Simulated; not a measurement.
# Br6Cr2Sr2, a composed functional: a self-consistent calculation at fixed positions

Program: an electronic-structure code (development build), plane waves with its own PAW datasets. The cell is a known structure type with other elements put in, at an estimated volume. It was generated, and needn't be a real material.

## Input

Lengths are in Å, energies in eV and positions fractional. Keys for the starting density, mixing and convergence are left out.

```yaml
crystal:
  lattice:
    - [3.671956, 6.360013, 0.0]
    - [-3.671956, 6.360013, 0.0]
    - [0.0, 0.0, 6.296717]
  atoms:
    - { symbol: Br, position: [0.1614, 0.6772, 0.2715] }
    - { symbol: Br, position: [0.3228, 0.8386, 0.7715] }
    - { symbol: Br, position: [0.1614, 0.1614, 0.2715] }
    - { symbol: Br, position: [0.8386, 0.3228, 0.7715] }
    - { symbol: Br, position: [0.6772, 0.1614, 0.2715] }
    - { symbol: Br, position: [0.8386, 0.8386, 0.7715] }
    - { symbol: Cr, position: [0.0, 0.0, 0.9954] }
    - { symbol: Cr, position: [0.0, 0.0, 0.4954] }
    - { symbol: Sr, position: [0.3333, 0.3334, 0.75] }
    - { symbol: Sr, position: [0.6666, 0.6667, 0.25] }
kpoints:
  mp_grid: { grid: [3, 3, 3], shift: [0.0, 0.0, 0.0] }
magnetization:
  spin_polarized: false
scf:
  occupations: { method: fermi_dirac, width: 0.0274 }
  lower_state_search: "off"
hamiltonian:
  pseudopotentials: { kind: paw }
  xc:
    exchange: { pbe: { weight: 1.0, kappa: 0.734, mu: 0.2763 } }
    correlation: pbesol
basis:
  ecutwfc: 420
```

## Result

- Free energy: -30874.9112 eV per cell, -3087.4911 eV per atom (its zero depends on the PAW datasets)
- Energy extrapolated to zero smearing: -30874.8978 eV per cell
- Valence electrons: 90
- k-points at the start of the run: 10
- Spin: not polarised

Electrons near each atom are the smooth valence density's integral over a sphere (radii in Å: Br 1.40, Cr 1.40, Sr 1.40). The spheres may overlap, only waves up to 11 Å⁻¹ are summed, and the values aren't ionic charges.

| Atom | Electrons |
|---|---|
| Br 1 | 6.14 |
| Br 2 | 6.14 |
| Br 3 | 6.14 |
| Br 4 | 6.14 |
| Br 5 | 6.14 |
| Br 6 | 6.14 |
| Cr 7 | 13.31 |
| Cr 8 | 13.31 |
| Sr 9 | 7.85 |
| Sr 10 | 7.85 |

Long-wave Fourier components of the smooth valence density, as its integral over the cell times exp(-iG·r), in electrons:

| h k l | d, Å | Re | Im |
|---|---|---|---|
| 0 1 0 | 6.360 | 24.6 | 0.00 |
| 1 0 0 | 6.360 | 24.6 | 0.00 |
| 1 1 0 | 6.360 | 24.6 | 0.00 |
| 0 1 1 | 4.475 | 3.60 | 1.07 |
| 0 1 -1 | 4.475 | -3.60 | 1.07 |
| 1 0 1 | 4.475 | 3.60 | 1.07 |
| 1 0 -1 | 4.475 | -3.60 | 1.07 |
| 1 1 1 | 4.475 | -3.61 | -1.07 |
| 1 1 -1 | 4.475 | 3.61 | -1.07 |
| 1 -1 0 | 3.672 | 24.4 | 0.01 |
| 1 2 0 | 3.672 | 24.4 | 0.00 |
| 2 1 0 | 3.672 | 24.4 | 0.00 |
| 0 2 0 | 3.180 | 5.23 | 0.00 |
| 2 0 0 | 3.180 | 5.23 | 0.00 |

This state isn't known to be the ground state.
